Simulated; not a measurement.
# NpN2, PBE: a self-consistent calculation at fixed positions

Program: an electronic-structure code (development build), plane waves with its own PAW datasets. The cell matches entry 4117452 of the Crystallography Open Database, at 1.018 times its volume per atom.

## Input

Lengths are in Å, energies in eV and positions fractional. Keys for the starting density, mixing and convergence are left out.

```yaml
crystal:
  lattice:
    - [0.0, 2.677924, 2.677924]
    - [2.677924, 0.0, 2.677924]
    - [2.677924, 2.677924, 0.0]
  atoms:
    - { symbol: Np, position: [0.0, 0.0, 0.0] }
    - { symbol: "N", position: [0.25, 0.25, 0.25] }
    - { symbol: "N", position: [0.75, 0.75, 0.75] }
kpoints:
  mp_grid: { grid: [6, 6, 6], shift: [0.0, 0.0, 0.0] }
magnetization:
  spin_polarized: false
scf:
  occupations: { method: gaussian, width: 0.0168 }
  lower_state_search: "off"
hamiltonian:
  pseudopotentials: { kind: paw }
  xc: pbe
basis:
  ecutwfc: 420
```

## Result

- Free energy: -15335.2165 eV per cell, -5111.7388 eV per atom (its zero depends on the PAW datasets)
- Energy extrapolated to zero smearing: -15335.2154 eV per cell
- Valence electrons: 25
- k-points at the start of the run: 16
- Spin: not polarised

Electrons near each atom are the smooth valence density's integral over a sphere (radii in Å: Np 1.40, N 1.02). The spheres may overlap, only waves up to 11 Å⁻¹ are summed, and the values aren't ionic charges.

| Atom | Electrons |
|---|---|
| Np 1 | 12.30 |
| N 2 | 4.85 |
| N 3 | 4.85 |

Long-wave Fourier components of the smooth valence density, as the integral over the cell of the density times exp(-iG·r), in electrons:

| h k l | d, Å | Re | Im |
|---|---|---|---|
| 0 0 1 | 3.092 | 6.72 | 0.00 |
| 0 1 0 | 3.092 | 6.72 | 0.00 |
| 1 0 0 | 3.092 | 6.72 | 0.00 |
| 1 1 1 | 3.092 | 6.72 | 0.00 |
| 0 1 1 | 2.678 | -0.84 | 0.00 |
| 1 0 1 | 2.678 | -0.84 | 0.00 |
| 1 1 0 | 2.678 | -0.84 | 0.00 |
| 0 1 -1 | 1.894 | 6.00 | 0.00 |
| 1 0 -1 | 1.894 | 6.00 | 0.00 |
| 1 1 2 | 1.894 | 6.00 | 0.00 |
| 1 2 1 | 1.894 | 6.00 | 0.00 |
| 1 -1 0 | 1.894 | 6.00 | 0.00 |
| 2 1 1 | 1.894 | 6.00 | 0.00 |
| 0 1 2 | 1.615 | 1.15 | 0.00 |

This state isn't known to be the ground state.
